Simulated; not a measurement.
# MnKCs2P6, PBEsol with spin-orbit coupling: a self-consistent calculation at fixed positions

Program: an electronic-structure code (development build), plane waves with its own PAW datasets. The cell is a known structure type with other elements put in, at an estimated volume. It was generated, and needn't be a real material.

## Input

Lengths are in Å, energies in eV and positions fractional. Keys for the starting density, mixing and convergence are left out.

```yaml
crystal:
  lattice:
    - [0.0, 4.880183, 4.880183]
    - [4.880183, 0.0, 4.880183]
    - [4.880183, 4.880183, 0.0]
  atoms:
    - { symbol: Mn, position: [0.0, 0.0, 0.0] }
    - { symbol: K, position: [0.5, 0.5, 0.5] }
    - { symbol: Cs, position: [0.25, 0.25, 0.25] }
    - { symbol: Cs, position: [0.75, 0.75, 0.75] }
    - { symbol: P, position: [0.213, 0.213, 0.787] }
    - { symbol: P, position: [0.787, 0.787, 0.213] }
    - { symbol: P, position: [0.787, 0.213, 0.213] }
    - { symbol: P, position: [0.213, 0.787, 0.787] }
    - { symbol: P, position: [0.213, 0.787, 0.213] }
    - { symbol: P, position: [0.787, 0.213, 0.787] }
kpoints:
  mp_grid: { grid: [3, 3, 3], shift: [0.0, 0.0, 0.0] }
magnetization:
  noncollinear: true
  spin_orbit: true
scf:
  occupations: { method: fermi_dirac, width: 0.1228 }
hamiltonian:
  pseudopotentials: { kind: paw_fr }
  xc: pbesol
basis:
  ecutwfc: 420
```

## Result

- Free energy: -21000.8807 eV per cell, -2100.0881 eV per atom (its zero depends on the PAW datasets)
- Energy extrapolated to zero smearing: -21000.6795 eV per cell
- Valence electrons: 72
- k-points at the start of the run: 4
- Spin: spinor wavefunctions, with every site's spin moment under 0.01 μB

Electrons near each atom are the smooth valence density's integral over a sphere (radii in Å: Mn 1.40, K 1.40, Cs 1.40, P 1.39). The spheres may overlap, only waves up to 11 Å⁻¹ are summed, and the values aren't ionic charges.

| Atom | Electrons |
|---|---|
| Mn 1 | 16.55 |
| K 2 | 8.10 |
| Cs 3 | 6.70 |
| Cs 4 | 6.70 |
| P 5 | 4.44 |
| P 6 | 4.44 |
| P 7 | 4.44 |
| P 8 | 4.44 |
| P 9 | 4.44 |
| P 10 | 4.44 |

Long-wave Fourier components of the smooth valence density, as its integral over the cell times exp(-iG·r), in electrons:

| h k l | d, Å | Re | Im |
|---|---|---|---|
| 0 1 0 | 5.635 | 11.1 | 0.00 |
| 1 0 0 | 5.635 | 11.1 | 0.00 |
| 1 1 1 | 5.635 | 11.1 | 0.00 |
| 0 0 1 | 5.635 | 11.1 | 0.00 |
| 0 1 1 | 4.880 | 15.9 | 0.00 |
| 1 0 1 | 4.880 | 15.9 | 0.00 |
| 1 1 0 | 4.880 | 15.9 | 0.00 |
| 1 2 1 | 3.451 | 21.0 | 0.00 |
| 1 -1 0 | 3.451 | 21.0 | 0.00 |
| 2 1 1 | 3.451 | 21.0 | 0.00 |
| 0 1 -1 | 3.451 | 21.0 | 0.00 |
| 1 0 -1 | 3.451 | 21.0 | 0.00 |
| 1 1 2 | 3.451 | 21.0 | 0.00 |
| 0 2 1 | 2.943 | 4.84 | 0.00 |

A later search on this cell and these settings reached a lower state, so the state above isn't the ground state.
